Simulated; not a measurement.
# Zr12Te12, PBE: a self-consistent calculation at fixed positions

Program: an electronic-structure code (development build), plane waves with its own PAW datasets. The cell is a slab in vacuum. It was generated, and needn't be a real material.

## Input

Lengths are in Å, energies in eV and positions fractional. Keys for the starting density, mixing and convergence are left out.

```yaml
crystal:
  lattice:
    - [3.949959, 0.0, 0.0]
    - [0.006236, 6.635653, 0.0]
    - [0.0, 0.0, 36.48153214]
  atoms:
    - { symbol: Zr, position: [0.588548, 0.244419, 0.2329946] }
    - { symbol: Zr, position: [0.13074, 0.256178, 0.32672607] }
    - { symbol: Zr, position: [0.614296, 0.238189, 0.41954566] }
    - { symbol: Zr, position: [0.068378, 0.238198, 0.51455805] }
    - { symbol: Zr, position: [0.597498, 0.243026, 0.60703343] }
    - { symbol: Zr, position: [0.099655, 0.236325, 0.7057824] }
    - { symbol: Zr, position: [0.084426, 0.741092, 0.26962925] }
    - { symbol: Zr, position: [0.580623, 0.76553, 0.35741763] }
    - { symbol: Zr, position: [0.085888, 0.737688, 0.45268175] }
    - { symbol: Zr, position: [0.58972, 0.75058, 0.54914887] }
    - { symbol: Zr, position: [0.097412, 0.76034, 0.63935953] }
    - { symbol: Zr, position: [0.588523, 0.763227, 0.73289578] }
    - { symbol: Te, position: [0.591911, 0.987702, 0.2971596] }
    - { symbol: Te, position: [0.087406, 0.994589, 0.3905443] }
    - { symbol: Te, position: [0.58299, 0.993567, 0.48517652] }
    - { symbol: Te, position: [0.113689, 0.989316, 0.58063415] }
    - { symbol: Te, position: [0.612957, 0.016372, 0.67337497] }
    - { symbol: Te, position: [0.103927, 0.003438, 0.7670054] }
    - { symbol: Te, position: [0.553452, 0.495088, 0.29622203] }
    - { symbol: Te, position: [0.108434, 0.501991, 0.39104348] }
    - { symbol: Te, position: [0.60633, 0.499839, 0.48699173] }
    - { symbol: Te, position: [0.101402, 0.493066, 0.57987125] }
    - { symbol: Te, position: [0.59206, 0.490969, 0.67239715] }
    - { symbol: Te, position: [0.118003, 0.48816, 0.76372433] }
kpoints:
  mp_grid: { grid: [5, 3, 1], shift: [0.5, 0.0, 0.0] }
magnetization:
  spin_polarized: false
scf:
  occupations: { method: fermi_dirac, width: 0.0436 }
  lower_state_search: "off"
hamiltonian:
  pseudopotentials: { kind: paw }
  xc: pbe
efield:
  axis: 3
  dipole_correction: true
  amplitude: 0.19
basis:
  ecutwfc: 420
```

## Result

- Free energy: -133969.3566 eV per cell, -5582.0565 eV per atom (its zero depends on the PAW datasets)
- Energy extrapolated to zero smearing: -133969.2845 eV per cell
- Valence electrons: 336
- k-points at the start of the run: 8
- Spin: not polarised

Electrons near each atom are the smooth valence density's integral over a sphere (radii in Å: Zr 1.40, Te 1.40). The spheres may overlap, only waves up to 11 Å⁻¹ are summed, and the values aren't ionic charges.

| Atom | Electrons |
|---|---|
| Zr 1 | 9.80 |
| Zr 2 | 10.24 |
| Zr 3 | 10.20 |
| Zr 4 | 10.21 |
| Zr 5 | 10.27 |
| Zr 6 | 10.31 |
| Zr 7 | 10.13 |
| Zr 8 | 10.27 |
| Zr 9 | 10.22 |
| Zr 10 | 10.24 |
| Zr 11 | 10.22 |
| Zr 12 | 10.13 |
| Te 13 | 14.52 |
| Te 14 | 14.52 |
| Te 15 | 14.48 |
| Te 16 | 14.57 |
| Te 17 | 14.53 |
| Te 18 | 14.28 |
| Te 19 | 14.55 |
| Te 20 | 14.46 |
| Te 21 | 14.47 |
| Te 22 | 14.49 |
| Te 23 | 14.42 |
| Te 24 | 14.26 |

Long-wave Fourier components of the smooth valence density, as the integral over the cell of the density times exp(-iG·r), in electrons:

| h k l | d, Å | Re | Im |
|---|---|---|---|
| 0 0 1 | 36.481 | -185 | 13.6 |
| 0 0 2 | 18.241 | -36.8 | 4.60 |
| 0 0 3 | 12.161 | 51.7 | -10.7 |
| 0 0 4 | 9.120 | 29.8 | -12.5 |
| 0 0 5 | 7.296 | -18.5 | 11.4 |
| 0 1 0 | 6.636 | 3.84 | -1.28 |
| 0 1 1 | 6.529 | -4.26 | 0.31 |
| 0 1 -1 | 6.529 | 0.88 | -3.87 |
| 0 1 2 | 6.236 | -5.51 | 2.24 |
| 0 1 -2 | 6.236 | 3.52 | 2.54 |
| 0 0 6 | 6.080 | -23.9 | 15.5 |
| 0 1 3 | 5.825 | 4.55 | 0.21 |
| 0 1 -3 | 5.825 | -2.18 | 3.83 |
| 0 1 4 | 5.366 | 6.06 | 0.59 |

This state isn't known to be the ground state.
